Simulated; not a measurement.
# Mg2Bi2Ba, r2SCAN: a self-consistent calculation at fixed positions

Program: an electronic-structure code (development build), plane waves with its own PAW datasets. The cell is a crystal's, with a point defect. It was generated, and needn't be a real material.

## Input

Lengths are in Å, energies in eV and positions fractional. Keys for the starting density, mixing and convergence are left out.

```yaml
crystal:
  lattice:
    - [2.408938, 4.177585, 0.00197]
    - [-2.404162, 4.174828, 0.005811]
    - [-0.006497, 0.007598, 8.147636]
  atoms:
    - { symbol: Mg, position: [0.36042, 0.306874, 0.245057] }
    - { symbol: Bi, position: [0.667157, 0.646114, 0.751086] }
    - { symbol: Bi, position: [0.326474, 0.344507, 0.603247] }
    - { symbol: Mg, position: [0.653489, 0.688121, 0.378982] }
    - { symbol: Ba, position: [0.027321, 0.991686, 0.00617] }
kpoints:
  mp_grid: { grid: [4, 4, 3], shift: [0.0, 0.5, 0.5] }
magnetization:
  spin_polarized: false
scf:
  occupations: { method: fermi_dirac }
  lower_state_search: "off"
hamiltonian:
  pseudopotentials: { kind: paw }
  xc: r2scan
basis:
  ecutwfc: 500
```

## Result

- Free energy: -34639.1981 eV per cell, -6927.8396 eV per atom (its zero depends on the PAW datasets)
- Energy extrapolated to zero smearing: -34639.1567 eV per cell
- Valence electrons: 60
- k-points at the start of the run: 24
- Spin: not polarised

Electrons near each atom are the smooth valence density's integral over a sphere (radii in Å: Mg 1.40, Bi 1.40, Ba 1.40). The spheres may overlap, only waves up to 11 Å⁻¹ are summed, and the values aren't ionic charges.

| Atom | Electrons |
|---|---|
| Mg 1 | 8.98 |
| Bi 2 | 13.00 |
| Bi 3 | 12.89 |
| Mg 4 | 8.84 |
| Ba 5 | 7.39 |

Long-wave Fourier components of the smooth valence density, as the integral over the cell of the density times exp(-iG·r), in electrons:

| h k l | d, Å | Re | Im |
|---|---|---|---|
| 0 0 1 | 8.148 | -8.82 | 5.59 |
| 1 1 0 | 4.176 | -12.1 | -0.88 |
| 1 0 0 | 4.172 | -14.5 | -0.69 |
| 0 1 0 | 4.168 | -12.7 | -0.17 |
| 0 0 2 | 4.074 | -9.95 | -2.74 |
| 1 1 1 | 3.719 | 17.2 | -2.46 |
| 1 0 -1 | 3.714 | 16.0 | 1.00 |
| 0 1 1 | 3.714 | 5.75 | -3.35 |
| 1 1 -1 | 3.714 | 5.13 | -2.53 |
| 1 0 1 | 3.713 | 6.28 | 1.60 |
| 0 1 -1 | 3.707 | 16.0 | 5.82 |
| 1 1 2 | 2.919 | 21.3 | 1.91 |
| 0 1 2 | 2.917 | -4.00 | 0.58 |
| 1 0 -2 | 2.916 | 23.0 | -2.86 |

This state isn't known to be the ground state.
